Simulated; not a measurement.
# Rb2MnF6Se, a composed functional: a self-consistent calculation at fixed positions

Program: an electronic-structure code (development build), plane waves with its own PAW datasets. The cell is a crystal's, with a point defect. It was generated, and needn't be a real material.

## Input

Lengths are in Å, energies in eV and positions fractional. Keys for the starting density, mixing and convergence are left out.

```yaml
crystal:
  lattice:
    - [-0.010708, 4.349481, 4.395311]
    - [4.477036, -0.057545, 4.442149]
    - [4.448435, 4.367718, -0.028945]
  atoms:
    - { symbol: Rb, position: [0.262959, 0.238441, 0.2472] }
    - { symbol: Rb, position: [0.745118, 0.750043, 0.762139] }
    - { symbol: Mn, position: [0.014572, 0.008615, 0.982974] }
    - { symbol: F, position: [0.792053, 0.216586, 0.182333] }
    - { symbol: F, position: [0.221434, 0.795171, 0.196737] }
    - { symbol: F, position: [0.183224, 0.807236, 0.799981] }
    - { symbol: F, position: [0.809933, 0.21211, 0.789357] }
    - { symbol: F, position: [0.205461, 0.178433, 0.817719] }
    - { symbol: F, position: [0.806343, 0.814769, 0.211629] }
    - { symbol: Se, position: [0.473337, 0.526479, 0.466872] }
kpoints:
  mp_grid: { grid: [4, 4, 4], shift: [0.0, 0.5, 0.0] }
magnetization:
  spin_polarized: false
scf:
  occupations: { method: fermi_dirac }
  lower_state_search: "off"
hamiltonian:
  pseudopotentials: { kind: paw }
  xc: { exchange: r2scan, correlation: pbe }
basis:
  ecutwfc: 500
```

## Result

- Free energy: -20797.2557 eV per cell, -2079.7256 eV per atom (its zero depends on the PAW datasets)
- Energy extrapolated to zero smearing: -20797.0521 eV per cell
- Valence electrons: 91
- k-points at the start of the run: 32
- Spin: not polarised

Electrons near each atom are the smooth valence density's integral over a sphere (radii in Å: Rb 1.40, Mn 1.40, F 0.96, Se 1.40). The spheres may overlap, only waves up to 11 Å⁻¹ are summed, and the values aren't ionic charges.

| Atom | Electrons |
|---|---|
| Rb 1 | 7.45 |
| Rb 2 | 7.45 |
| Mn 3 | 17.91 |
| F 4 | 6.77 |
| F 5 | 6.75 |
| F 6 | 6.80 |
| F 7 | 6.79 |
| F 8 | 6.88 |
| F 9 | 6.77 |
| Se 10 | 14.61 |

Long-wave Fourier components of the smooth valence density, as its integral over the cell times exp(-iG·r), in electrons:

| h k l | d, Å | Re | Im |
|---|---|---|---|
| 0 1 0 | 5.166 | 12.0 | 1.40 |
| 0 0 1 | 5.122 | 12.4 | -1.56 |
| 1 0 0 | 5.093 | 10.3 | -3.46 |
| 1 1 1 | 5.076 | 12.0 | -3.91 |
| 0 1 1 | 4.468 | 28.3 | 0.64 |
| 1 1 0 | 4.433 | 29.0 | -3.18 |
| 1 0 1 | 4.387 | 26.9 | 6.35 |
| 1 2 1 | 3.153 | 24.6 | -0.65 |
| 0 1 -1 | 3.145 | 23.0 | -6.90 |
| 1 -1 0 | 3.144 | 22.3 | 1.46 |
| 1 0 -1 | 3.141 | 23.6 | -4.70 |
| 1 1 2 | 3.116 | 22.3 | 1.89 |
| 2 1 1 | 3.092 | 22.9 | 6.75 |
| 0 2 1 | 2.702 | -2.07 | 1.73 |

This state isn't known to be the ground state.
